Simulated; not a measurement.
# Sr2Si2Zn2, PBE: a self-consistent calculation at fixed positions

Program: an electronic-structure code (development build), plane waves with its own PAW datasets. The cell is a known structure type with other elements put in, then strained and with its atoms displaced. It was generated, and needn't be a real material.

## Input

Lengths are in Å, energies in eV and positions fractional. Keys for the starting density, mixing and convergence are left out.

```yaml
crystal:
  lattice:
    - [2.137024, 3.618889, 0.010539]
    - [-2.110619, 3.603644, 0.023166]
    - [-0.02787, 0.042951, 9.445924]
  atoms:
    - { symbol: Sr, position: [0.98923, 0.023751, 0.99498] }
    - { symbol: Sr, position: [0.050255, 0.000765, 0.504098] }
    - { symbol: Si, position: [0.261178, 0.368052, 0.246366] }
    - { symbol: Si, position: [0.707972, 0.570916, 0.755787] }
    - { symbol: Zn, position: [0.26096, 0.329587, 0.747251] }
    - { symbol: Zn, position: [0.611518, 0.751133, 0.258432] }
kpoints:
  mp_grid: { grid: [5, 5, 2], shift: [0.5, 0.5, 0.0] }
magnetization:
  spin_polarized: false
scf:
  occupations: { method: fermi_dirac }
  lower_state_search: "off"
hamiltonian:
  pseudopotentials: { kind: paw }
  xc: pbe
basis:
  ecutwfc: 420
```

## Result

- Free energy: -14999.3898 eV per cell, -2499.8983 eV per atom (its zero depends on the PAW datasets)
- Energy extrapolated to zero smearing: -14999.3538 eV per cell
- Valence electrons: 52
- k-points at the start of the run: 26
- Spin: not polarised

Electrons near each atom are the smooth valence density's integral over a sphere (radii in Å: Sr 1.40, Si 1.40, Zn 1.40). The spheres may overlap, only waves up to 11 Å⁻¹ are summed, and the values aren't ionic charges.

| Atom | Electrons |
|---|---|
| Sr 1 | 8.04 |
| Sr 2 | 8.05 |
| Si 3 | 3.33 |
| Si 4 | 3.55 |
| Zn 5 | 11.61 |
| Zn 6 | 11.48 |

Long-wave Fourier components of the smooth valence density, as the integral over the cell of the density times exp(-iG·r), in electrons:

| h k l | d, Å | Re | Im |
|---|---|---|---|
| 0 0 1 | 9.445 | -0.60 | 0.52 |
| 0 0 2 | 4.723 | -11.6 | 0.88 |
| 1 0 0 | 3.673 | 2.84 | -4.73 |
| 0 1 0 | 3.650 | 4.08 | -0.30 |
| 1 1 0 | 3.611 | -4.38 | -4.75 |
| 1 0 -1 | 3.424 | -11.1 | -4.43 |
| 1 0 1 | 3.423 | 12.3 | 8.21 |
| 0 1 1 | 3.416 | 15.1 | -5.58 |
| 0 1 -1 | 3.393 | -15.2 | 3.35 |
| 1 1 1 | 3.383 | -8.31 | 0.82 |
| 1 1 -1 | 3.363 | 9.63 | 2.15 |
| 0 0 3 | 3.148 | 1.62 | 0.75 |
| 0 1 2 | 2.902 | 13.1 | -1.18 |
| 1 0 -2 | 2.900 | 16.8 | 2.48 |

This state isn't known to be the ground state.
